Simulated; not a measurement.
# Pr2Ge3Zn6, a composed functional: a self-consistent calculation at fixed positions

Program: an electronic-structure code (development build), plane waves with its own PAW datasets. The cell is strained, with displaced atoms. It was generated, and needn't be a real material.

## Input

Lengths are in Å, energies in eV and positions fractional. Keys for the starting density, mixing and convergence are left out.

```yaml
crystal:
  lattice:
    - [7.641469, -0.002157, -0.030906]
    - [-3.822602, 6.509352, 0.021189]
    - [-0.016548, 0.003546, 4.082804]
  atoms:
    - { symbol: Pr, position: [0.349508, 0.667075, 0.006806] }
    - { symbol: Pr, position: [0.694926, 0.34932, 0.041516] }
    - { symbol: Ge, position: [0.392154, 0.019183, 0.496658] }
    - { symbol: Ge, position: [0.655202, 0.663493, 0.470823] }
    - { symbol: Ge, position: [0.016961, 0.433031, 0.46566] }
    - { symbol: Zn, position: [0.744656, 0.992567, 0.43278] }
    - { symbol: Zn, position: [0.292172, 0.265398, 0.517604] }
    - { symbol: Zn, position: [0.005616, 0.705899, 0.536261] }
    - { symbol: Zn, position: [0.169657, 0.994569, 0.991372] }
    - { symbol: Zn, position: [0.809843, 0.807761, 0.02745] }
    - { symbol: Zn, position: [0.989313, 0.171745, 0.070154] }
kpoints:
  mp_grid: { grid: [3, 3, 5], shift: [0.0, 0.5, 0.0] }
magnetization:
  spin_polarized: false
scf:
  occupations: { method: fermi_dirac }
  lower_state_search: standard
hamiltonian:
  pseudopotentials: { kind: paw }
  xc: { exchange: r2scan, correlation: pbe }
basis:
  ecutwfc: 500
```

## Result

- Free energy: -46752.3222 eV per cell, -4250.2111 eV per atom (its zero depends on the PAW datasets)
- Energy extrapolated to zero smearing: -46751.9908 eV per cell
- Valence electrons: 140
- k-points at the start of the run: 23
- Spin: not polarised

Electrons near each atom are the smooth valence density's integral over a sphere (radii in Å: Pr 1.40, Ge 1.40, Zn 1.40). The spheres may overlap, only waves up to 11 Å⁻¹ are summed, and the values aren't ionic charges.

| Atom | Electrons |
|---|---|
| Pr 1 | 10.39 |
| Pr 2 | 10.45 |
| Ge 3 | 13.15 |
| Ge 4 | 13.50 |
| Ge 5 | 13.36 |
| Zn 6 | 11.58 |
| Zn 7 | 11.25 |
| Zn 8 | 11.58 |
| Zn 9 | 11.50 |
| Zn 10 | 11.89 |
| Zn 11 | 11.60 |

Long-wave Fourier components of the smooth valence density, as the integral over the cell of the density times exp(-iG·r), in electrons:

| h k l | d, Å | Re | Im |
|---|---|---|---|
| 1 -1 0 | 6.591 | 10.5 | -2.37 |
| 1 0 0 | 6.588 | 13.9 | 3.91 |
| 0 1 0 | 6.508 | 9.91 | 5.87 |
| 0 0 1 | 4.083 | -17.7 | -13.2 |
| 2 -1 0 | 3.821 | -15.1 | 15.0 |
| 1 -2 0 | 3.774 | 4.19 | -13.7 |
| 1 1 0 | 3.772 | -18.9 | -9.74 |
| 1 -1 -1 | 3.483 | -0.01 | 4.86 |
| 1 0 -1 | 3.480 | -2.07 | 4.02 |
| 0 1 1 | 3.461 | 5.22 | -3.60 |
| 1 0 1 | 3.461 | 17.1 | -1.05 |
| 1 -1 1 | 3.459 | 19.4 | 2.17 |
| 0 1 -1 | 3.456 | 11.7 | 0.97 |
| 2 -2 0 | 3.296 | -1.26 | 5.31 |

This state isn't known to be the ground state. Spin polarisation was switched off, and a magnetic state may lie much lower.
